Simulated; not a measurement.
# Zr2Ni4, PBE with spin-orbit coupling: a self-consistent calculation at fixed positions

Program: an electronic-structure code (development build), plane waves with its own PAW datasets. The cell matches entry 1523432 of the Crystallography Open Database, at 1.037 times its volume per atom.

## Input

Lengths are in Å, energies in eV and positions fractional. Keys for the starting density, mixing and convergence are left out.

```yaml
crystal:
  lattice:
    - [0.0, 3.49983055, 3.49983055]
    - [3.49983055, 0.0, 3.49983055]
    - [3.49983055, 3.49983055, 0.0]
  atoms:
    - { symbol: Zr, position: [0.0, 0.0, 0.0] }
    - { symbol: Zr, position: [0.25, 0.25, 0.25] }
    - { symbol: Ni, position: [0.625, 0.625, 0.625], spin: 2, spin_axis: [0.70711, 0.70711, 0.0] }
    - { symbol: Ni, position: [0.125, 0.625, 0.625], spin: 2, spin_axis: [0.70711, 0.70711, 0.0] }
    - { symbol: Ni, position: [0.625, 0.625, 0.125], spin: 2, spin_axis: [0.70711, 0.70711, 0.0] }
    - { symbol: Ni, position: [0.625, 0.125, 0.625], spin: 2, spin_axis: [0.70711, 0.70711, 0.0] }
kpoints:
  mp_grid: { grid: [5, 5, 5], shift: [0.0, 0.0, 0.0] }
magnetization:
  noncollinear: true
  spin_orbit: true
scf:
  occupations: { method: fermi_dirac }
hamiltonian:
  pseudopotentials: { kind: paw_fr }
  xc: pbe
basis:
  ecutwfc: 420
```

## Result

- Free energy: -31732.1744 eV per cell, -5288.6957 eV per atom (its zero depends on the PAW datasets)
- Energy extrapolated to zero smearing: -31732.0762 eV per cell
- Valence electrons: 96
- k-points at the start of the run: 27
- Spin: spinor wavefunctions, with every site's spin moment under 0.01 μB

Electrons near each atom are the smooth valence density's integral over a sphere (radii in Å: Zr 1.40, Ni 1.38). The spheres may overlap, only waves up to 11 Å⁻¹ are summed, and the values aren't ionic charges.

| Atom | Electrons |
|---|---|
| Zr 1 | 9.96 |
| Zr 2 | 9.96 |
| Ni 3 | 17.94 |
| Ni 4 | 17.94 |
| Ni 5 | 17.94 |
| Ni 6 | 17.94 |

Long-wave Fourier components of the smooth valence density, as its integral over the cell times exp(-iG·r), in electrons:

| h k l | d, Å | Re | Im |
|---|---|---|---|
| 0 1 0 | 4.041 | -13.8 | 13.8 |
| 1 0 0 | 4.041 | -13.8 | 13.8 |
| 1 1 1 | 4.041 | -13.8 | -13.8 |
| 0 0 1 | 4.041 | -13.8 | 13.8 |
| 1 1 2 | 2.475 | 9.06 | 0.00 |
| 1 2 1 | 2.475 | 9.06 | 0.00 |
| 1 -1 0 | 2.475 | 9.06 | 0.00 |
| 2 1 1 | 2.475 | 9.06 | 0.00 |
| 0 1 -1 | 2.475 | 9.06 | 0.00 |
| 1 0 -1 | 2.475 | 9.06 | 0.00 |
| 1 2 2 | 2.111 | 18.9 | -18.9 |
| 1 -1 1 | 2.111 | 18.9 | -18.9 |
| 1 -1 -1 | 2.111 | 18.9 | 18.9 |
| 2 1 2 | 2.111 | 18.9 | -18.9 |

This state isn't known to be the ground state.
